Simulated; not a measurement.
# B2Tb, PBE: a self-consistent calculation at fixed positions

Program: an electronic-structure code (development build), plane waves with its own PAW datasets. The cell is disordered. It was generated, and needn't be a real material.

## Input

Lengths are in Å, energies in eV and positions fractional. Keys for the starting density, mixing and convergence are left out.

```yaml
crystal:
  lattice:
    - [3.684078, 0.349344, 0.486566]
    - [-0.020327, 3.107285, -0.009885]
    - [0.220791, 0.379716, 3.598568]
  atoms:
    - { symbol: B, position: [0.37416, 0.654465, 0.300477] }
    - { symbol: B, position: [0.553037, 0.972189, 0.660822] }
    - { symbol: Tb, position: [0.966549, 0.391215, 0.921425] }
kpoints:
  mp_grid: { grid: [5, 6, 5], shift: [0.5, 0.0, 0.0] }
magnetization:
  spin_polarized: false
scf:
  occupations: { method: fermi_dirac }
  lower_state_search: "off"
hamiltonian:
  pseudopotentials: { kind: paw }
  xc: pbe
basis:
  ecutwfc: 420
```

## Result

- Free energy: -10248.7545 eV per cell, -3416.2515 eV per atom (its zero depends on the PAW datasets)
- Energy extrapolated to zero smearing: -10248.4302 eV per cell
- Valence electrons: 25
- k-points at the start of the run: 76
- Spin: not polarised

Electrons near each atom are the smooth valence density's integral over a sphere (radii in Å: B 1.15, Tb 1.40). The spheres may overlap, only waves up to 11 Å⁻¹ are summed, and the values aren't ionic charges.

| Atom | Electrons |
|---|---|
| B 1 | 2.56 |
| B 2 | 2.59 |
| Tb 3 | 17.16 |

Long-wave Fourier components of the smooth valence density, as the integral over the cell of the density times exp(-iG·r), in electrons:

| h k l | d, Å | Re | Im |
|---|---|---|---|
| 1 0 0 | 3.649 | 10.1 | 2.10 |
| 0 0 1 | 3.539 | 10.1 | 6.06 |
| 0 1 0 | 3.084 | -8.66 | -6.08 |
| 1 0 1 | 2.827 | 8.06 | 7.07 |
| 1 1 0 | 2.439 | -6.06 | -7.43 |
| 0 1 1 | 2.431 | -3.47 | -7.97 |
| 1 0 -1 | 2.327 | 10.1 | -2.40 |
| 1 -1 0 | 2.280 | -8.74 | 5.18 |
| 0 1 -1 | 2.232 | -9.34 | -2.94 |
| 1 1 1 | 2.223 | -1.66 | -9.72 |
| 1 -1 1 | 1.968 | -7.11 | -0.60 |
| 1 -1 -1 | 1.869 | -3.98 | 5.79 |
| 1 1 -1 | 1.846 | -6.17 | -2.19 |
| 2 0 0 | 1.825 | 6.24 | 2.80 |

This state isn't known to be the ground state. Spin polarisation was switched off, and a magnetic state may lie much lower.
